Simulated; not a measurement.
# Ag2O2Ni, PBE +U: a self-consistent calculation at fixed positions

Program: an electronic-structure code (development build), plane waves with its own PAW datasets. The cell is strained, with displaced atoms. It was generated, and needn't be a real material.

## Input

Lengths are in Å, energies in eV and positions fractional. Keys for the starting density, mixing and convergence are left out.

```yaml
crystal:
  lattice:
    - [2.958831, -0.006253, -0.019978]
    - [-1.484831, 2.573827, -0.012674]
    - [-1.536261, 0.787929, 8.10524]
  atoms:
    - { symbol: Ag, position: [0.178199, 0.692463, 0.625899] }
    - { symbol: Ag, position: [0.742779, 0.162575, 0.34792] }
    - { symbol: O, position: [0.395204, 0.603657, 0.117002] }
    - { symbol: O, position: [0.565091, 0.418169, 0.90217] }
    - { symbol: Ni, position: [0.977131, 0.931334, 0.981325] }
kpoints:
  mp_grid: { grid: [7, 7, 3], shift: [0.0, 0.5, 0.0] }
magnetization:
  spin_polarized: true
scf:
  occupations: { method: gaussian, width: 0.0857 }
hamiltonian:
  pseudopotentials: { kind: paw }
  xc: pbe
  hubbard:
    projectors: all-electron-ortho-atomic
    sites: [{ species: Ni, l: d, u_eff: 5.38 }]
basis:
  ecutwfc: 420
```

## Result

- Free energy: -22148.1940 eV per cell, -4429.6388 eV per atom (its zero depends on the PAW datasets)
- Energy extrapolated to zero smearing: -22148.1907 eV per cell
- Valence electrons: 68
- k-points at the start of the run: 74
- Spin: collinear
- Total spin moment of the cell: about 0.9 μB

Electrons near each atom are the smooth valence density's integral over a sphere (radii in Å: Ag 1.40, O 0.95, Ni 1.38). The spheres may overlap, only waves up to 11 Å⁻¹ are summed, and the values aren't ionic charges. The spin moments are the program's own, from other spheres that don't overlap.

| Atom | Electrons | Spin moment, μB |
|---|---|---|
| Ag 1 | 17.99 | 0.00 |
| Ag 2 | 17.99 | -0.02 |
| O 3 | 5.58 | -0.09 |
| O 4 | 5.93 | -0.08 |
| Ni 5 | 19.42 | 0.96 |

Eigenvalues of the Hubbard occupation matrices (spin up; spin down):

- Ni 5 3d: 0.76 0.94 0.98 0.99 0.99; 0.26 0.35 0.98 0.99 0.99

Long-wave Fourier components of the smooth valence density, as the integral over the cell of the density times exp(-iG·r), in electrons:

| h k l | d, Å | Re | Im |
|---|---|---|---|
| 0 0 1 | 8.101 | 3.19 | -0.43 |
| 0 0 2 | 4.051 | 11.8 | 2.38 |
| 0 0 3 | 2.700 | 27.8 | 9.94 |
| 0 1 0 | 2.561 | 6.56 | 6.53 |
| 1 -1 -1 | 2.556 | 18.0 | -7.79 |
| 1 0 0 | 2.540 | 9.85 | 2.06 |
| 1 0 -1 | 2.515 | -9.31 | -3.30 |
| 1 -1 0 | 2.512 | -5.30 | 1.44 |
| 0 1 1 | 2.506 | -7.25 | -2.54 |
| 0 1 -1 | 2.382 | 17.5 | 9.05 |
| 1 -1 -2 | 2.369 | 13.4 | -11.0 |
| 1 0 1 | 2.341 | 16.1 | 6.64 |
| 1 0 -2 | 2.284 | 31.9 | 1.06 |
| 1 -1 1 | 2.269 | 33.9 | -3.18 |

This state isn't known to be the ground state.
